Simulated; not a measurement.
# Ge2Se4, BLYP: a self-consistent calculation at fixed positions

Program: an electronic-structure code (development build), plane waves with its own PAW datasets. The cell is a known structure type with other elements put in, then strained and with its atoms displaced. It was generated, and needn't be a real material.

## Input

Lengths are in Å, energies in eV and positions fractional. Keys for the starting density, mixing and convergence are left out.

```yaml
crystal:
  lattice:
    - [-0.006834, 0.000955, 5.929278]
    - [5.07515, -3.009315, 2.958249]
    - [5.097899, 3.036271, -2.970055]
  atoms:
    - { symbol: Ge, position: [0.229861, 0.994431, 0.994274] }
    - { symbol: Ge, position: [0.738292, 0.017903, 0.98702] }
    - { symbol: Se, position: [0.200524, 0.913011, 0.313585] }
    - { symbol: Se, position: [0.811708, 0.090182, 0.663888] }
    - { symbol: Se, position: [0.293137, 0.346474, 0.899525] }
    - { symbol: Se, position: [0.743337, 0.646924, 0.111894] }
kpoints:
  mp_grid: { grid: [4, 4, 4], shift: [0.0, 0.5, 0.0] }
magnetization:
  spin_polarized: false
scf:
  occupations: { method: fermi_dirac }
  lower_state_search: "off"
hamiltonian:
  pseudopotentials: { kind: paw }
  xc: blyp
basis:
  ecutwfc: 420
```

## Result

- Free energy: -30531.2769 eV per cell, -5088.5461 eV per atom (its zero depends on the PAW datasets)
- Energy extrapolated to zero smearing: -30531.2767 eV per cell
- Valence electrons: 92
- k-points at the start of the run: 32
- Spin: not polarised

Electrons near each atom are the smooth valence density's integral over a sphere (radii in Å: Ge 1.40, Se 1.40). The spheres may overlap, only waves up to 11 Å⁻¹ are summed, and the values aren't ionic charges.

| Atom | Electrons |
|---|---|
| Ge 1 | 13.46 |
| Ge 2 | 13.35 |
| Se 3 | 15.25 |
| Se 4 | 15.23 |
| Se 5 | 15.06 |
| Se 6 | 14.98 |

Long-wave Fourier components of the smooth valence density, as its integral over the cell times exp(-iG·r), in electrons:

| h k l | d, Å | Re | Im |
|---|---|---|---|
| 0 0 1 | 5.210 | 33.1 | -0.26 |
| 0 1 0 | 5.186 | 31.0 | -1.47 |
| 1 0 -1 | 5.128 | -0.34 | -0.41 |
| 1 1 0 | 5.117 | 4.57 | 0.92 |
| 0 1 1 | 5.087 | 27.3 | 0.60 |
| 1 0 0 | 4.234 | 5.44 | 0.19 |
| 1 1 -1 | 4.233 | 4.62 | -0.43 |
| 1 0 -2 | 3.262 | -43.1 | 4.92 |
| 1 1 1 | 3.257 | -41.7 | 2.65 |
| 1 -1 -1 | 3.251 | 43.9 | -4.47 |
| 1 2 0 | 3.245 | 48.7 | -2.91 |
| 0 1 -1 | 3.023 | -20.2 | -1.53 |
| 2 1 -1 | 2.965 | 24.0 | -9.11 |
| 0 1 2 | 2.964 | 12.9 | -1.87 |

This state isn't known to be the ground state.
